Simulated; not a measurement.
# Ni2C2, revPBE: a self-consistent calculation at fixed positions

Program: an electronic-structure code (development build), plane waves with its own PAW datasets. The cell is a known structure type with other elements put in, at an estimated volume. It was generated, and needn't be a real material.

## Input

Lengths are in Å, energies in eV and positions fractional. Keys for the starting density, mixing and convergence are left out.

```yaml
crystal:
  lattice:
    - [0.0, 2.008343, 2.008343]
    - [4.016686, 0.0, 4.016686]
    - [2.008343, 2.008343, 0.0]
  atoms:
    - { symbol: Ni, position: [0.0, 0.0, 0.0], spin: 1.3, spin_axis: [0.0, 0.0, 1.0] }
    - { symbol: C, position: [0.5, 0.25, 0.5] }
    - { symbol: Ni, position: [0.0, 0.5, 0.0], spin: 1.3, spin_axis: [0.89784, 0.0, -0.44032] }
    - { symbol: C, position: [0.5, 0.75, 0.5] }
kpoints:
  mp_grid: { grid: [8, 4, 8], shift: [0.0, 0.0, 0.0] }
magnetization:
  noncollinear: true
  spin_orbit: false
scf:
  occupations: { method: gaussian, width: 0.0289 }
hamiltonian:
  pseudopotentials: { kind: paw }
  xc: revpbe
basis:
  ecutwfc: 420
```

## Result

The moments were held by a constraint that the input above leaves out: spin_locking {"lock_directions": true}.

- Free energy: -12185.8917 eV per cell, -3046.4729 eV per atom (its zero depends on the PAW datasets)
- Energy extrapolated to zero smearing: -12185.8906 eV per cell
- Valence electrons: 44
- k-points at the start of the run: 256 (the crystal's symmetry wasn't imposed)
- Spin: spinor wavefunctions, with every site's spin moment under 0.01 μB

Electrons near each atom are the smooth valence density's integral over a sphere (radii in Å: Ni 1.38, C 1.06). The spheres may overlap, only waves up to 11 Å⁻¹ are summed, and the values aren't ionic charges.

| Atom | Electrons |
|---|---|
| Ni 1 | 18.51 |
| C 2 | 3.82 |
| Ni 3 | 18.51 |
| C 4 | 3.82 |

Long-wave Fourier components of the smooth valence density, as its integral over the cell times exp(-iG·r), in electrons:

| h k l | d, Å | Re | Im |
|---|---|---|---|
| 0 0 1 | 2.319 | 20.1 | 0.00 |
| 0 2 0 | 2.319 | 20.1 | 0.00 |
| 1 0 0 | 2.319 | 20.1 | 0.00 |
| 1 2 1 | 2.319 | 20.1 | 0.00 |
| 0 2 1 | 2.008 | 23.3 | 0.00 |
| 1 0 1 | 2.008 | 23.3 | 0.00 |
| 1 2 0 | 2.008 | 23.3 | 0.00 |
| 0 2 -1 | 1.420 | 15.2 | 0.00 |
| 1 0 -1 | 1.420 | 15.2 | 0.00 |
| 1 2 2 | 1.420 | 15.2 | 0.00 |
| 1 4 1 | 1.420 | 15.2 | 0.00 |
| 1 -2 0 | 1.420 | 15.2 | 0.00 |
| 2 2 1 | 1.420 | 15.2 | 0.00 |
| 0 2 2 | 1.211 | 11.1 | 0.00 |
